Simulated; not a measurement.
# Pt3KZn, a composed functional: a self-consistent calculation at fixed positions

Program: an electronic-structure code (development build), plane waves with its own PAW datasets. The cell is a known structure type with other elements put in, at an estimated volume. It was generated, and needn't be a real material.

## Input

Lengths are in Å, energies in eV and positions fractional. Keys for the starting density, mixing and convergence are left out.

```yaml
crystal:
  lattice:
    - [4.410028, 0.0, 0.0]
    - [0.0, 4.410028, 0.0]
    - [0.0, 0.0, 4.410028]
  atoms:
    - { symbol: Pt, position: [0.5, 0.0, 0.0] }
    - { symbol: Pt, position: [0.0, 0.5, 0.0] }
    - { symbol: Pt, position: [0.0, 0.0, 0.5] }
    - { symbol: K, position: [0.5, 0.5, 0.5] }
    - { symbol: Zn, position: [0.0, 0.0, 0.0] }
kpoints:
  mp_grid: { grid: [3, 3, 3], shift: [0, 0, 0] }
magnetization:
  spin_polarized: false
scf:
  occupations: { method: gaussian, width: 0.0194 }
hamiltonian:
  pseudopotentials: { kind: paw }
  xc: { preset: r2scan0, exx: 0.091 }
basis:
  ecutwfc: 500
```

## Result

The hybrid ran on the mesh above. Its free energy and density were then corrected to a 4×4×4 mesh, by adding the change that an r2SCAN run showed between the two meshes.

- Free energy: -42470.6073 eV per cell, -8494.1215 eV per atom (its zero depends on the PAW datasets)
- Valence electrons: 75
- k-points at the start of the run: 4
- Spin: not polarised

Electrons near each atom are the smooth valence density's integral over a sphere (radii in Å: Pt 1.40, K 1.40, Zn 1.40). The spheres may overlap, only waves up to 11 Å⁻¹ are summed, and the values aren't ionic charges.

| Atom | Electrons |
|---|---|
| Pt 1 | 17.15 |
| Pt 2 | 17.15 |
| Pt 3 | 17.15 |
| K 4 | 8.01 |
| Zn 5 | 13.56 |

Long-wave Fourier components of the smooth valence density, as its integral over the cell times exp(-iG·r), in electrons:

| h k l | d, Å | Re | Im |
|---|---|---|---|
| 0 0 1 | 4.410 | 17.4 | 0.00 |
| 0 1 0 | 4.410 | 17.4 | 0.00 |
| 1 0 0 | 4.410 | 17.4 | 0.00 |
| 0 1 1 | 3.118 | 2.51 | 0.00 |
| 0 1 -1 | 3.118 | 2.51 | 0.00 |
| 1 0 1 | 3.118 | 2.51 | 0.00 |
| 1 0 -1 | 3.118 | 2.51 | 0.00 |
| 1 1 0 | 3.118 | 2.51 | 0.00 |
| 1 -1 0 | 3.118 | 2.51 | 0.00 |
| 1 1 1 | 2.546 | -24.1 | 0.00 |
| 1 1 -1 | 2.546 | -24.1 | 0.00 |
| 1 -1 1 | 2.546 | -24.1 | 0.00 |
| 1 -1 -1 | 2.546 | -24.1 | 0.00 |
| 0 0 2 | 2.205 | 33.0 | 0.00 |

This state isn't known to be the ground state.
